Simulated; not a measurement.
# Pt4C2, a composed functional: a self-consistent calculation at fixed positions

Program: an electronic-structure code (development build), plane waves with its own PAW datasets. The cell is a known structure type with other elements put in, at an estimated volume. It was generated, and needn't be a real material.

## Input

Lengths are in Å, energies in eV and positions fractional. Keys for the starting density, mixing and convergence are left out.

```yaml
crystal:
  lattice:
    - [0.0, 4.162884, 0.0]
    - [4.162884, 0.0, 0.0]
    - [2.081442, 2.081442, -3.964652]
  atoms:
    - { symbol: Pt, position: [0.258, 0.258, 0.484] }
    - { symbol: Pt, position: [0.008, 0.508, 0.984] }
    - { symbol: Pt, position: [0.492, 0.992, 0.016] }
    - { symbol: Pt, position: [0.742, 0.742, 0.516] }
    - { symbol: C, position: [0.0, 0.0, 0.0] }
    - { symbol: C, position: [0.75, 0.25, 0.5] }
kpoints:
  mp_grid: { grid: [3, 3, 3], shift: [0, 0, 0] }
magnetization:
  spin_polarized: false
scf:
  occupations: { method: fermi_dirac }
hamiltonian:
  pseudopotentials: { kind: paw }
  xc:
    exchange: pbe
    correlation: pbe
    exx: { coeff: 0.449, omega: 0.168 }
basis:
  ecutwfc: 420
```

## Result

The hybrid ran on the mesh above. Its free energy and density were then corrected to a 5×5×5 mesh, by adding the change that a PBE run showed between the two meshes.

- Free energy: -50605.1577 eV per cell, -8434.1930 eV per atom (its zero depends on the PAW datasets)
- Valence electrons: 80
- k-points at the start of the run: 6
- Spin: not polarised

Electrons near each atom are the smooth valence density's integral over a sphere (radii in Å: Pt 1.40, C 1.06). The spheres may overlap, only waves up to 11 Å⁻¹ are summed, and the values aren't ionic charges.

| Atom | Electrons |
|---|---|
| Pt 1 | 17.50 |
| Pt 2 | 17.50 |
| Pt 3 | 17.50 |
| Pt 4 | 17.50 |
| C 5 | 4.18 |
| C 6 | 4.18 |

Long-wave Fourier components of the smooth valence density, as its integral over the cell times exp(-iG·r), in electrons:

| h k l | d, Å | Re | Im |
|---|---|---|---|
| 0 1 0 | 3.686 | 1.41 | -1.41 |
| 0 1 1 | 3.686 | 1.41 | 1.41 |
| 1 0 0 | 3.686 | 1.41 | 1.41 |
| 1 0 1 | 3.686 | 1.41 | -1.41 |
| 1 1 0 | 2.363 | -29.8 | 0.00 |
| 1 1 2 | 2.363 | -29.8 | 0.00 |
| 1 -1 1 | 2.363 | -29.8 | 0.00 |
| 1 -1 -1 | 2.363 | -29.8 | 0.00 |
| 0 1 2 | 2.231 | 3.70 | -3.70 |
| 0 1 -1 | 2.231 | 3.70 | 3.70 |
| 1 0 2 | 2.231 | 3.70 | 3.70 |
| 1 0 -1 | 2.231 | 3.70 | -3.70 |
| 0 2 1 | 2.081 | 29.8 | 0.00 |
| 2 0 1 | 2.081 | 29.8 | 0.00 |

This state isn't known to be the ground state.
